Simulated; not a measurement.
# Mg4Se4, PBE with spin-orbit coupling: a self-consistent calculation at fixed positions

Program: an electronic-structure code (development build), plane waves with its own PAW datasets. The cell is strained, with displaced atoms. It was generated, and needn't be a real material.

## Input

Lengths are in Å, energies in eV and positions fractional. Keys for the starting density, mixing and convergence are left out.

```yaml
crystal:
  lattice:
    - [-2.730139, 5.415574, 2.740743]
    - [2.600964, -2.691163, 5.319062]
    - [2.71979, 2.724088, -0.042951]
  atoms:
    - { symbol: Mg, position: [0.974984, 0.992527, 0.020849] }
    - { symbol: Mg, position: [0.968491, 0.49442, 0.513175] }
    - { symbol: Mg, position: [0.507284, 0.757381, 0.739596] }
    - { symbol: Mg, position: [0.547242, 0.273104, 0.170366] }
    - { symbol: Se, position: [0.21114, 0.357897, 0.857333] }
    - { symbol: Se, position: [0.203391, 0.867998, 0.370028] }
    - { symbol: Se, position: [0.75183, 0.1504, 0.601179] }
    - { symbol: Se, position: [0.75118, 0.639411, 0.155676] }
kpoints:
  mp_grid: { grid: [3, 3, 5], shift: [0.0, 0.0, 0.0] }
magnetization:
  noncollinear: true
  spin_orbit: true
scf:
  occupations: { method: fermi_dirac }
hamiltonian:
  pseudopotentials: { kind: paw_fr }
  xc: pbe
basis:
  ecutwfc: 420
```

## Result

- Free energy: -29580.7781 eV per cell, -3697.5973 eV per atom (its zero depends on the PAW datasets)
- Energy extrapolated to zero smearing: -29580.7780 eV per cell
- Valence electrons: 104
- k-points at the start of the run: 23
- Spin: spinor wavefunctions, with every site's spin moment under 0.01 μB

Electrons near each atom are the smooth valence density's integral over a sphere (radii in Å: Mg 1.40, Se 1.40). The spheres may overlap, only waves up to 11 Å⁻¹ are summed, and the values aren't ionic charges.

| Atom | Electrons |
|---|---|
| Mg 1 | 9.14 |
| Mg 2 | 9.15 |
| Mg 3 | 8.81 |
| Mg 4 | 8.98 |
| Se 5 | 15.14 |
| Se 6 | 15.17 |
| Se 7 | 15.32 |
| Se 8 | 15.32 |

Long-wave Fourier components of the smooth valence density, as its integral over the cell times exp(-iG·r), in electrons:

| h k l | d, Å | Re | Im |
|---|---|---|---|
| 0 1 0 | 6.413 | -1.00 | -1.06 |
| 1 0 0 | 6.299 | 8.21 | 6.99 |
| 1 -1 0 | 4.918 | -0.50 | -1.92 |
| 1 1 0 | 4.163 | 3.24 | -1.88 |
| 0 0 1 | 3.693 | -0.66 | -1.74 |
| 1 0 1 | 3.669 | 1.66 | -3.53 |
| 1 -1 1 | 3.283 | -3.39 | -2.82 |
| 0 1 1 | 3.240 | 7.24 | -3.76 |
| 0 2 0 | 3.207 | -8.76 | 4.38 |
| 0 1 -1 | 3.162 | -17.6 | -0.85 |
| 2 0 0 | 3.149 | -15.4 | -11.0 |
| 1 1 1 | 3.095 | -13.8 | -3.77 |
| 1 -2 0 | 3.070 | -15.1 | -6.32 |
| 2 -1 0 | 3.032 | 2.95 | -3.44 |

This state isn't known to be the ground state.
